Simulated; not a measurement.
# Se8Al4Li4, r2SCAN: a self-consistent calculation at fixed positions

Program: an electronic-structure code (development build), plane waves with its own PAW datasets. The cell is a known structure type with other elements put in, at an estimated volume, with no exact symmetry. It was generated, and needn't be a real material.

## Input

Lengths are in Å, energies in eV and positions fractional. Keys for the starting density, mixing and convergence are left out.

```yaml
crystal:
  lattice:
    - [6.67102504, -0.07573335, -0.22558023]
    - [-0.09175046, 8.43504029, -0.25479902]
    - [-0.21568722, -0.20109483, 6.54366855]
  atoms:
    - { symbol: Se, position: [0.040834, 0.095074, 0.639507] }
    - { symbol: Se, position: [0.930547, 0.883487, 0.115394] }
    - { symbol: Se, position: [0.368046, 0.635933, 0.139293] }
    - { symbol: Se, position: [0.538429, 0.380091, 0.670934] }
    - { symbol: Se, position: [0.436784, 0.154468, 0.126774] }
    - { symbol: Se, position: [0.597861, 0.876632, 0.589481] }
    - { symbol: Se, position: [0.087823, 0.652943, 0.622602] }
    - { symbol: Se, position: [0.91294, 0.366977, 0.094408] }
    - { symbol: Al, position: [0.063594, 0.170033, 0.012537] }
    - { symbol: Al, position: [0.916623, 0.899621, 0.531197] }
    - { symbol: Al, position: [0.444292, 0.6091, 0.514429] }
    - { symbol: Al, position: [0.559521, 0.373544, 0.977741] }
    - { symbol: Li, position: [0.057725, 0.62505, 0.052972] }
    - { symbol: Li, position: [0.923211, 0.383473, 0.485223] }
    - { symbol: Li, position: [0.412197, 0.116487, 0.52167] }
    - { symbol: Li, position: [0.586756, 0.872894, 0.024807] }
kpoints:
  mp_grid: { grid: [3, 2, 3], shift: [0.5, 0.0, 0.0] }
magnetization:
  spin_polarized: false
scf:
  occupations: { method: fermi_dirac, width: 0.0686 }
  lower_state_search: "off"
hamiltonian:
  pseudopotentials: { kind: paw }
  xc: r2scan
basis:
  ecutwfc: 500
```

## Result

- Free energy: -46820.8209 eV per cell, -2926.3013 eV per atom (its zero depends on the PAW datasets)
- Energy extrapolated to zero smearing: -46820.8209 eV per cell
- Valence electrons: 152
- k-points at the start of the run: 10
- Spin: not polarised

Electrons near each atom are the smooth valence density's integral over a sphere (radii in Å: Se 1.40, Al 1.40, Li 1.40). The spheres may overlap, only waves up to 11 Å⁻¹ are summed, and the values aren't ionic charges.

| Atom | Electrons |
|---|---|
| Se 1 | 15.48 |
| Se 2 | 15.09 |
| Se 3 | 15.13 |
| Se 4 | 15.46 |
| Se 5 | 15.17 |
| Se 6 | 15.29 |
| Se 7 | 15.14 |
| Se 8 | 15.44 |
| Al 9 | 2.41 |
| Al 10 | 3.03 |
| Al 11 | 2.06 |
| Al 12 | 2.63 |
| Li 13 | 3.24 |
| Li 14 | 2.55 |
| Li 15 | 2.74 |
| Li 16 | 2.74 |

Long-wave Fourier components of the smooth valence density, as the integral over the cell of the density times exp(-iG·r), in electrons:

| h k l | d, Å | Re | Im |
|---|---|---|---|
| 0 1 0 | 8.421 | 3.00 | 1.55 |
| 1 0 0 | 6.658 | 3.11 | -1.65 |
| 0 0 1 | 6.523 | 3.47 | 2.05 |
| 0 1 -1 | 5.319 | -8.17 | -8.02 |
| 1 -1 0 | 5.288 | -0.30 | 1.72 |
| 1 1 0 | 5.160 | 9.17 | 14.4 |
| 0 1 1 | 5.009 | -3.72 | -7.63 |
| 1 0 -1 | 4.826 | 6.40 | -1.54 |
| 1 0 1 | 4.510 | 0.03 | 0.56 |
| 1 1 -1 | 4.238 | 3.00 | -5.28 |
| 0 2 0 | 4.211 | -4.66 | 2.76 |
| 1 -1 -1 | 4.138 | -8.43 | -12.3 |
| 1 -1 1 | 4.079 | -0.41 | 5.30 |
| 1 1 1 | 3.880 | 2.33 | 6.04 |

This state isn't known to be the ground state.
